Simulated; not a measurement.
# S8Tl4Au2P2, PBE: a self-consistent calculation at fixed positions

Program: an electronic-structure code (development build), plane waves with its own PAW datasets. The cell is strained, with displaced atoms. It was generated, and needn't be a real material.

## Input

Lengths are in Å, energies in eV and positions fractional. Keys for the starting density, mixing and convergence are left out.

```yaml
crystal:
  lattice:
    - [6.447587, -0.112097, -0.017474]
    - [-0.115741, 6.819269, -0.009097]
    - [-0.639386, -0.001827, 9.048153]
  atoms:
    - { symbol: S, position: [0.883412, 0.490395, 0.229554] }
    - { symbol: S, position: [0.11618, 0.989139, 0.768844] }
    - { symbol: S, position: [0.115159, 0.504675, 0.771128] }
    - { symbol: S, position: [0.874898, 0.006854, 0.230386] }
    - { symbol: Tl, position: [0.421022, 0.255562, 0.15254] }
    - { symbol: Tl, position: [0.574198, 0.750622, 0.843324] }
    - { symbol: S, position: [0.306735, 0.253736, 0.509819] }
    - { symbol: S, position: [0.703284, 0.748539, 0.486799] }
    - { symbol: Au, position: [0.00629, 0.502496, 0.004037] }
    - { symbol: Au, position: [0.003133, 0.997431, 0.999864] }
    - { symbol: P, position: [0.28121, 0.254358, 0.728721] }
    - { symbol: P, position: [0.716053, 0.747326, 0.275408] }
    - { symbol: Tl, position: [0.789567, 0.254141, 0.540277] }
    - { symbol: Tl, position: [0.205301, 0.751024, 0.455702] }
    - { symbol: S, position: [0.570028, 0.248908, 0.84387] }
    - { symbol: S, position: [0.437525, 0.749914, 0.15508] }
kpoints:
  mp_grid: { grid: [3, 3, 2], shift: [0.5, 0.0, 0.5] }
magnetization:
  spin_polarized: false
scf:
  occupations: { method: fermi_dirac }
  lower_state_search: "off"
hamiltonian:
  pseudopotentials: { kind: paw }
  xc: pbe
basis:
  ecutwfc: 420
```

## Result

- Free energy: -80808.5235 eV per cell, -5050.5327 eV per atom (its zero depends on the PAW datasets)
- Energy extrapolated to zero smearing: -80808.5231 eV per cell
- Valence electrons: 148
- k-points at the start of the run: 9
- Spin: not polarised

Electrons near each atom are the smooth valence density's integral over a sphere (radii in Å: S 1.32, Tl 1.40, Au 1.40, P 1.39). The spheres may overlap, only waves up to 11 Å⁻¹ are summed, and the values aren't ionic charges.

| Atom | Electrons |
|---|---|
| S 1 | 5.51 |
| S 2 | 5.51 |
| S 3 | 5.52 |
| S 4 | 5.53 |
| Tl 5 | 11.13 |
| Tl 6 | 11.12 |
| S 7 | 5.45 |
| S 8 | 5.55 |
| Au 9 | 17.98 |
| Au 10 | 17.95 |
| P 11 | 5.49 |
| P 12 | 5.68 |
| Tl 13 | 11.14 |
| Tl 14 | 11.14 |
| S 15 | 5.37 |
| S 16 | 5.42 |

Long-wave Fourier components of the smooth valence density, as the integral over the cell of the density times exp(-iG·r), in electrons:

| h k l | d, Å | Re | Im |
|---|---|---|---|
| 0 0 1 | 9.046 | 22.8 | -0.65 |
| 0 1 0 | 6.816 | -0.86 | 0.51 |
| 1 0 0 | 6.428 | 20.8 | -0.66 |
| 0 1 -1 | 5.451 | -2.81 | -0.35 |
| 0 1 1 | 5.436 | 3.04 | 0.96 |
| 1 0 -1 | 5.431 | 13.2 | -0.91 |
| 1 0 1 | 5.067 | 19.8 | -1.83 |
| 1 -1 0 | 4.759 | 0.55 | -0.32 |
| 1 1 0 | 4.598 | -0.19 | 1.18 |
| 0 0 2 | 4.523 | 23.1 | -0.21 |
| 1 -1 -1 | 4.305 | 18.2 | 0.56 |
| 1 1 -1 | 4.192 | -18.4 | 0.31 |
| 1 -1 1 | 4.124 | 5.06 | 0.68 |
| 1 1 1 | 4.012 | -4.44 | 1.03 |

This state isn't known to be the ground state.
